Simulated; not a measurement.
# SnBr2La2, a composed functional: a self-consistent calculation at fixed positions

Program: an electronic-structure code (development build), plane waves with its own PAW datasets. The cell is a known structure type with other elements put in, then strained and with its atoms displaced. It was generated, and needn't be a real material.

## Input

Lengths are in Å, energies in eV and positions fractional. Keys for the starting density, mixing and convergence are left out.

```yaml
crystal:
  lattice:
    - [4.344301, 0.015159, 0.000236]
    - [-2.159022, 3.699513, -0.056483]
    - [0.000576, -0.158917, 10.530309]
  atoms:
    - { symbol: Sn, position: [0.978947, 0.009084, 0.496148] }
    - { symbol: Br, position: [0.3454, 0.655023, 0.854818] }
    - { symbol: Br, position: [0.677583, 0.337797, 0.166171] }
    - { symbol: La, position: [0.338879, 0.636742, 0.347405] }
    - { symbol: La, position: [0.657628, 0.328669, 0.638754] }
kpoints:
  mp_grid: { grid: [3, 3, 1], shift: [0, 0, 0] }
magnetization:
  spin_polarized: false
scf:
  occupations: { method: fermi_dirac }
hamiltonian:
  pseudopotentials: { kind: paw }
  xc:
    exchange: pbe
    correlation: pbe
    exx: { coeff: 0.445, omega: 0.192 }
basis:
  ecutwfc: 420
```

## Result

The hybrid ran on the mesh above. Its free energy and density were then corrected to a 5×5×2 mesh, by adding the change that a PBE run showed between the two meshes.

- Free energy: -24127.2633 eV per cell, -4825.4527 eV per atom (its zero depends on the PAW datasets)
- Valence electrons: 50
- k-points at the start of the run: 5
- Spin: not polarised

Electrons near each atom are the smooth valence density's integral over a sphere (radii in Å: Sn 1.40, Br 1.40, La 1.40). The spheres may overlap, only waves up to 11 Å⁻¹ are summed, and the values aren't ionic charges.

| Atom | Electrons |
|---|---|
| Sn 1 | 12.90 |
| Br 2 | 6.06 |
| Br 3 | 6.11 |
| La 4 | 8.20 |
| La 5 | 8.18 |

Long-wave Fourier components of the smooth valence density, as its integral over the cell times exp(-iG·r), in electrons:

| h k l | d, Å | Re | Im |
|---|---|---|---|
| 0 0 1 | 10.527 | -18.1 | -1.30 |
| 0 0 2 | 5.263 | 4.04 | 0.88 |
| 1 0 0 | 3.759 | -0.14 | 1.53 |
| 1 -1 0 | 3.736 | 1.89 | 2.67 |
| 0 1 0 | 3.706 | -0.60 | -1.33 |
| 1 0 -1 | 3.558 | -6.83 | -1.31 |
| 1 -1 1 | 3.538 | -6.83 | -1.36 |
| 0 1 -1 | 3.529 | -9.44 | 0.85 |
| 1 0 1 | 3.524 | -9.35 | -2.12 |
| 0 0 3 | 3.509 | -7.38 | 2.00 |
| 1 -1 -1 | 3.504 | -10.4 | -1.06 |
| 0 1 1 | 3.463 | -6.83 | 2.13 |
| 1 0 -2 | 3.081 | -0.76 | 0.91 |
| 0 1 -2 | 3.074 | 22.0 | 0.15 |

This state isn't known to be the ground state.
